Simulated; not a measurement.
# Sr2AlH6, a composed functional: a self-consistent calculation at fixed positions

Program: an electronic-structure code (development build), plane waves with its own PAW datasets. The cell is a known structure type with other elements put in, then strained and with its atoms displaced. It was generated, and needn't be a real material.

## Input

Lengths are in Å, energies in eV and positions fractional. Keys for the starting density, mixing and convergence are left out.

```yaml
crystal:
  lattice:
    - [5.353272, -0.149889, -0.22247]
    - [-2.806444, 4.763974, 0.148267]
    - [-0.165669, 0.031843, 4.013496]
  atoms:
    - { symbol: Sr, position: [0.318682, 0.625197, 0.300405] }
    - { symbol: Sr, position: [0.606815, 0.288804, 0.716924] }
    - { symbol: Al, position: [0.004534, 0.975523, 0.020048] }
    - { symbol: H, position: [0.803421, 0.175978, 0.270265] }
    - { symbol: H, position: [0.831467, 0.655013, 0.241124] }
    - { symbol: H, position: [0.394463, 0.227021, 0.232454] }
    - { symbol: H, position: [0.221164, 0.799661, 0.7348] }
    - { symbol: H, position: [0.668973, 0.851247, 0.72006] }
    - { symbol: H, position: [0.176708, 0.362532, 0.813471] }
kpoints:
  mp_grid: { grid: [3, 2, 3], shift: [0, 0, 0] }
magnetization:
  spin_polarized: false
scf:
  occupations: { method: gaussian, width: 0.0747 }
hamiltonian:
  pseudopotentials: { kind: paw }
  xc: { exchange: pbe, correlation: pbe, exx: { coeff: 0.35 } }
basis:
  ecutwfc: 420
```

## Result

The hybrid ran on the mesh above. Its free energy and density were then corrected to a 4×4×5 mesh, by adding the change that a PBE run showed between the two meshes.

- Free energy: -7730.1404 eV per cell, -858.9045 eV per atom (its zero depends on the PAW datasets)
- Valence electrons: 29
- k-points at the start of the run: 10
- Spin: not polarised

Electrons near each atom are the smooth valence density's integral over a sphere (radii in Å: Sr 1.40, Al 1.40, H 0.66). The spheres may overlap, only waves up to 11 Å⁻¹ are summed, and the values aren't ionic charges.

| Atom | Electrons |
|---|---|
| Sr 1 | 8.14 |
| Sr 2 | 8.14 |
| Al 3 | 2.06 |
| H 4 | 0.64 |
| H 5 | 0.68 |
| H 6 | 0.69 |
| H 7 | 0.65 |
| H 8 | 0.66 |
| H 9 | 0.67 |

Long-wave Fourier components of the smooth valence density, as its integral over the cell times exp(-iG·r), in electrons:

| h k l | d, Å | Re | Im |
|---|---|---|---|
| 1 -1 0 | 4.748 | -3.67 | 0.20 |
| 0 1 0 | 4.683 | -4.78 | -1.65 |
| 1 0 0 | 4.529 | -6.59 | -1.88 |
| 0 0 1 | 4.003 | -1.92 | -0.03 |
| 1 -1 -1 | 3.188 | -5.12 | 0.09 |
| 1 0 -1 | 3.099 | 7.38 | 2.05 |
| 0 1 1 | 3.062 | 7.37 | 1.83 |
| 0 1 -1 | 3.024 | -4.64 | -2.62 |
| 1 -1 1 | 2.947 | 7.83 | -1.23 |
| 1 0 1 | 2.909 | -3.24 | -1.37 |
| 1 -2 0 | 2.761 | 6.86 | -2.06 |
| 2 -1 0 | 2.667 | 6.70 | 1.93 |
| 1 1 0 | 2.632 | 5.88 | 4.44 |
| 2 -2 0 | 2.374 | -5.90 | 0.09 |

This state isn't known to be the ground state.
